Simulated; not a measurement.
# Eu2Ir4, r2SCAN: a self-consistent calculation at fixed positions

Program: an electronic-structure code (development build), plane waves with its own PAW datasets. The cell is a known structure type with other elements put in, then strained and with its atoms displaced. It was generated, and needn't be a real material.

## Input

Lengths are in Å, energies in eV and positions fractional. Keys for the starting density, mixing and convergence are left out.

```yaml
crystal:
  lattice:
    - [0.017679, 4.01492, 3.927924]
    - [4.0289, -0.005024, 3.950627]
    - [3.922242, 3.930965, 0.101634]
  atoms:
    - { symbol: Eu, position: [0.004153, 0.01168, 0.004779] }
    - { symbol: Eu, position: [0.306204, 0.185264, 0.213019] }
    - { symbol: Ir, position: [0.60892, 0.647441, 0.624896] }
    - { symbol: Ir, position: [0.166245, 0.545211, 0.665342] }
    - { symbol: Ir, position: [0.654135, 0.545979, 0.166642] }
    - { symbol: Ir, position: [0.594276, 0.196692, 0.603562] }
kpoints:
  mp_grid: { grid: [4, 4, 4], shift: [0.0, 0.5, 0.0] }
magnetization:
  spin_polarized: false
scf:
  occupations: { method: fermi_dirac }
hamiltonian:
  pseudopotentials: { kind: paw }
  xc: r2scan
basis:
  ecutwfc: 500
```

## Result

- Free energy: -65340.8676 eV per cell, -10890.1446 eV per atom (its zero depends on the PAW datasets)
- Energy extrapolated to zero smearing: -65340.7301 eV per cell
- Valence electrons: 102
- k-points at the start of the run: 32
- Spin: not polarised

Electrons near each atom are the smooth valence density's integral over a sphere (radii in Å: Eu 1.40, Ir 1.40). The spheres may overlap, only waves up to 11 Å⁻¹ are summed, and the values aren't ionic charges.

| Atom | Electrons |
|---|---|
| Eu 1 | 14.74 |
| Eu 2 | 14.80 |
| Ir 3 | 15.90 |
| Ir 4 | 16.26 |
| Ir 5 | 16.31 |
| Ir 6 | 16.61 |

Long-wave Fourier components of the smooth valence density, as its integral over the cell times exp(-iG·r), in electrons:

| h k l | d, Å | Re | Im |
|---|---|---|---|
| 0 1 0 | 4.603 | -11.5 | -7.01 |
| 1 1 1 | 4.598 | -10.1 | -7.77 |
| 1 0 0 | 4.568 | -13.9 | 3.02 |
| 0 0 1 | 4.440 | -4.35 | 4.64 |
| 1 0 1 | 3.974 | 16.8 | -1.33 |
| 0 1 1 | 3.965 | 4.51 | -8.83 |
| 1 1 0 | 3.886 | 3.36 | -2.00 |
| 1 -1 0 | 2.839 | 17.6 | -8.60 |
| 1 2 1 | 2.821 | 14.9 | 20.0 |
| 2 1 1 | 2.808 | 17.9 | -0.63 |
| 1 1 2 | 2.775 | 16.2 | 2.96 |
| 0 1 -1 | 2.750 | 18.7 | 4.76 |
| 1 0 -1 | 2.732 | 15.8 | -4.07 |
| 0 2 1 | 2.419 | 15.2 | 6.31 |

This state isn't known to be the ground state.
